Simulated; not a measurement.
# Li2Rh2Sn7O, r2SCAN: a self-consistent calculation at fixed positions

Program: an electronic-structure code (development build), plane waves with its own PAW datasets. The cell is a crystal's, with a point defect. It was generated, and needn't be a real material.

## Input

Lengths are in Å, energies in eV and positions fractional. Keys for the starting density, mixing and convergence are left out.

```yaml
crystal:
  lattice:
    - [0.06474, 6.554494, -0.020842]
    - [6.475591, 0.06474, 0.13448]
    - [3.154167, 3.327595, -5.640137]
  atoms:
    - { symbol: Li, position: [0.992696, 0.005825, 0.987933] }
    - { symbol: Li, position: [0.521988, 0.50229, 0.981204] }
    - { symbol: Rh, position: [0.205557, 0.221675, 0.524512] }
    - { symbol: Rh, position: [0.745854, 0.739015, 0.489309] }
    - { symbol: Sn, position: [0.700707, 0.517729, 0.274042] }
    - { symbol: O, position: [0.538829, 0.046252, 0.262294] }
    - { symbol: Sn, position: [0.057373, 0.206396, 0.26443] }
    - { symbol: Sn, position: [0.219713, 0.715256, 0.255863] }
    - { symbol: Sn, position: [0.763759, 0.310957, 0.717637] }
    - { symbol: Sn, position: [0.959806, 0.793905, 0.739569] }
    - { symbol: Sn, position: [0.480658, 0.959405, 0.7431] }
    - { symbol: Sn, position: [0.287326, 0.484623, 0.741307] }
kpoints:
  mp_grid: { grid: [3, 3, 3], shift: [0.0, 0.0, 0.0] }
magnetization:
  spin_polarized: false
scf:
  occupations: { method: fermi_dirac }
  lower_state_search: "off"
hamiltonian:
  pseudopotentials: { kind: paw }
  xc: r2scan
total_charge: 1
basis:
  ecutwfc: 500
```

## Result

- Free energy: -56090.3239 eV per cell, -4674.1937 eV per atom (its zero depends on the PAW datasets)
- Energy extrapolated to zero smearing: -56090.2486 eV per cell
- Valence electrons: 143
- k-points at the start of the run: 14
- Spin: not polarised

Electrons near each atom are the smooth valence density's integral over a sphere (radii in Å: Li 1.40, Rh 1.40, Sn 1.40, O 0.95). The spheres may overlap, only waves up to 11 Å⁻¹ are summed, and the values aren't ionic charges.

| Atom | Electrons |
|---|---|
| Li 1 | 2.72 |
| Li 2 | 2.85 |
| Rh 3 | 16.24 |
| Rh 4 | 16.28 |
| Sn 5 | 12.19 |
| O 6 | 5.30 |
| Sn 7 | 12.24 |
| Sn 8 | 12.10 |
| Sn 9 | 12.25 |
| Sn 10 | 12.26 |
| Sn 11 | 12.21 |
| Sn 12 | 12.20 |

Long-wave Fourier components of the smooth valence density, as its integral over the cell times exp(-iG·r), in electrons:

| h k l | d, Å | Re | Im |
|---|---|---|---|
| 0 1 0 | 5.728 | -5.48 | 2.18 |
| 1 0 1 | 5.697 | -5.65 | -8.66 |
| 0 0 1 | 5.693 | -32.5 | 7.78 |
| 1 0 0 | 5.663 | 5.84 | -0.25 |
| 0 1 1 | 5.529 | 1.04 | 5.86 |
| 1 1 1 | 4.651 | 2.90 | 3.32 |
| 1 -1 0 | 4.559 | 14.7 | -1.20 |
| 1 1 0 | 3.646 | -12.8 | -8.35 |
| 1 -1 1 | 3.619 | -19.4 | -3.41 |
| 1 1 2 | 3.559 | -21.7 | -5.94 |
| 1 -1 -1 | 3.501 | -18.1 | 4.03 |
| 0 1 -1 | 3.334 | -0.10 | -1.71 |
| 1 0 2 | 3.294 | -1.90 | 1.58 |
| 2 0 1 | 3.277 | -0.32 | 11.0 |

This state isn't known to be the ground state.
